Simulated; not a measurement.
# Ge2Zn2La4H8, a composed functional: a self-consistent calculation at fixed positions

Program: an electronic-structure code (development build), plane waves with its own PAW datasets. The cell is a known structure type with other elements put in, at an estimated volume. It was generated, and needn't be a real material.

## Input

Lengths are in Å, energies in eV and positions fractional. Keys for the starting density, mixing and convergence are left out.

```yaml
crystal:
  lattice:
    - [7.531922, 0.0, 0.0]
    - [0.0, 5.877184, 0.0]
    - [0.006465, 0.0, 5.609748]
  atoms:
    - { symbol: Ge, position: [0.2471, 0.68457, 0.0045] }
    - { symbol: Ge, position: [0.7471, 0.31543, 0.5045] }
    - { symbol: Zn, position: [0.0, 0.18611, 0.0] }
    - { symbol: Zn, position: [0.5, 0.81389, 0.5] }
    - { symbol: La, position: [0.2504, 0.3202, 0.4891] }
    - { symbol: La, position: [0.7504, 0.6798, 0.9891] }
    - { symbol: La, position: [0.9953, 0.8197, 0.4915] }
    - { symbol: La, position: [0.4953, 0.1803, 0.9915] }
    - { symbol: H, position: [0.222, 0.3841, 0.9235] }
    - { symbol: H, position: [0.722, 0.6159, 0.4235] }
    - { symbol: H, position: [0.2741, 0.7067, 0.33] }
    - { symbol: H, position: [0.7741, 0.2933, 0.83] }
    - { symbol: H, position: [0.0473, 0.8465, 0.9205] }
    - { symbol: H, position: [0.5473, 0.1535, 0.4205] }
    - { symbol: H, position: [0.4515, 0.7933, 0.8629] }
    - { symbol: H, position: [0.9515, 0.2067, 0.3629] }
kpoints:
  mp_grid: { grid: [3, 3, 3], shift: [0.5, 0.5, 0.0] }
magnetization:
  spin_polarized: false
scf:
  occupations: { method: cold, width: 0.0422 }
  lower_state_search: "off"
hamiltonian:
  pseudopotentials: { kind: paw }
  xc: { exchange: rpw86, correlation: vwn5 }
basis:
  ecutwfc: 420
```

## Result

- Free energy: -41109.5021 eV per cell, -2569.3439 eV per atom (its zero depends on the PAW datasets)
- Energy extrapolated to zero smearing: -41109.4999 eV per cell
- Valence electrons: 104
- k-points at the start of the run: 10
- Spin: not polarised

Electrons near each atom are the smooth valence density's integral over a sphere (radii in Å: Ge 1.40, Zn 1.40, La 1.40, H 0.66). The spheres may overlap, only waves up to 11 Å⁻¹ are summed, and the values aren't ionic charges.

| Atom | Electrons |
|---|---|
| Ge 1 | 12.99 |
| Ge 2 | 12.99 |
| Zn 3 | 11.17 |
| Zn 4 | 11.17 |
| La 5 | 8.32 |
| La 6 | 8.32 |
| La 7 | 8.33 |
| La 8 | 8.33 |
| H 9 | 0.70 |
| H 10 | 0.70 |
| H 11 | 0.70 |
| H 12 | 0.70 |
| H 13 | 0.69 |
| H 14 | 0.69 |
| H 15 | 0.70 |
| H 16 | 0.70 |

Long-wave Fourier components of the smooth valence density, as its integral over the cell times exp(-iG·r), in electrons:

| h k l | d, Å | Re | Im |
|---|---|---|---|
| 0 1 0 | 5.877 | -1.90 | 0.00 |
| 1 1 0 | 4.633 | 10.2 | -6.59 |
| 1 -1 0 | 4.633 | -10.2 | 6.59 |
| 1 0 1 | 4.502 | 6.40 | -12.5 |
| 1 0 -1 | 4.497 | 9.67 | -10.9 |
| 0 1 1 | 4.058 | 0.43 | 2.99 |
| 0 1 -1 | 4.058 | -0.43 | 2.99 |
| 2 0 0 | 3.766 | -3.16 | -0.17 |
| 1 1 1 | 3.574 | 3.51 | 4.12 |
| 1 -1 1 | 3.574 | 3.51 | 4.12 |
| 1 1 -1 | 3.571 | 2.37 | 4.62 |
| 1 -1 -1 | 3.571 | 2.37 | 4.62 |
| 2 1 0 | 3.171 | 25.0 | 0.51 |
| 2 -1 0 | 3.171 | 25.0 | 0.51 |

This state isn't known to be the ground state.
